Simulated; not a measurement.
# Si2Pt2Th, r2SCAN: a self-consistent calculation at fixed positions

Program: an electronic-structure code (development build), plane waves with its own PAW datasets. The cell is a known structure type with other elements put in, at an estimated volume, with no exact symmetry. It was generated, and needn't be a real material.

## Input

Lengths are in Å, energies in eV and positions fractional. Keys for the starting density, mixing and convergence are left out.

```yaml
crystal:
  lattice:
    - [0.0559782, 4.32029842, -0.0747135]
    - [4.2462041, 0.0559782, 0.06669707]
    - [2.07440724, 2.27403807, -4.86197431]
  atoms:
    - { symbol: Si, position: [0.378307, 0.364061, 0.256026] }
    - { symbol: Si, position: [0.615826, 0.603689, 0.746762] }
    - { symbol: Pt, position: [0.735437, 0.255529, 0.500593] }
    - { symbol: Pt, position: [0.273181, 0.762109, 0.499998] }
    - { symbol: Th, position: [0.005, 0.021666, 0.00022] }
kpoints:
  mp_grid: { grid: [5, 5, 4], shift: [0.5, 0.5, 0.5] }
magnetization:
  spin_polarized: false
scf:
  occupations: { method: fermi_dirac, width: 0.0185 }
  lower_state_search: "off"
hamiltonian:
  pseudopotentials: { kind: paw }
  xc: r2scan
basis:
  ecutwfc: 500
```

## Result

- Free energy: -39601.2965 eV per cell, -7920.2593 eV per atom (its zero depends on the PAW datasets)
- Energy extrapolated to zero smearing: -39601.2948 eV per cell
- Valence electrons: 56
- k-points at the start of the run: 50
- Spin: not polarised

Electrons near each atom are the smooth valence density's integral over a sphere (radii in Å: Si 1.40, Pt 1.40, Th 1.40). The spheres may overlap, only waves up to 11 Å⁻¹ are summed, and the values aren't ionic charges.

| Atom | Electrons |
|---|---|
| Si 1 | 3.84 |
| Si 2 | 3.88 |
| Pt 3 | 17.37 |
| Pt 4 | 17.34 |
| Th 5 | 8.50 |

Long-wave Fourier components of the smooth valence density, as its integral over the cell times exp(-iG·r), in electrons:

| h k l | d, Å | Re | Im |
|---|---|---|---|
| 0 0 1 | 4.854 | -22.1 | 0.05 |
| 1 0 1 | 3.998 | 6.58 | -0.32 |
| 0 1 0 | 3.935 | 3.61 | -1.15 |
| 1 0 0 | 3.893 | -0.11 | -0.15 |
| 0 1 1 | 3.843 | 2.73 | -1.01 |
| 1 1 1 | 3.068 | -15.9 | 1.49 |
| 1 -1 0 | 2.986 | -15.9 | -0.43 |
| 1 0 2 | 2.635 | 1.63 | -0.03 |
| 0 1 -1 | 2.614 | 3.14 | -0.25 |
| 1 -1 1 | 2.599 | 21.3 | 0.79 |
| 1 1 2 | 2.596 | 20.9 | -2.10 |
| 1 1 0 | 2.591 | 21.1 | -1.97 |
| 1 0 -1 | 2.546 | 5.44 | -0.11 |
| 0 1 2 | 2.534 | 3.55 | -0.29 |

This state isn't known to be the ground state.
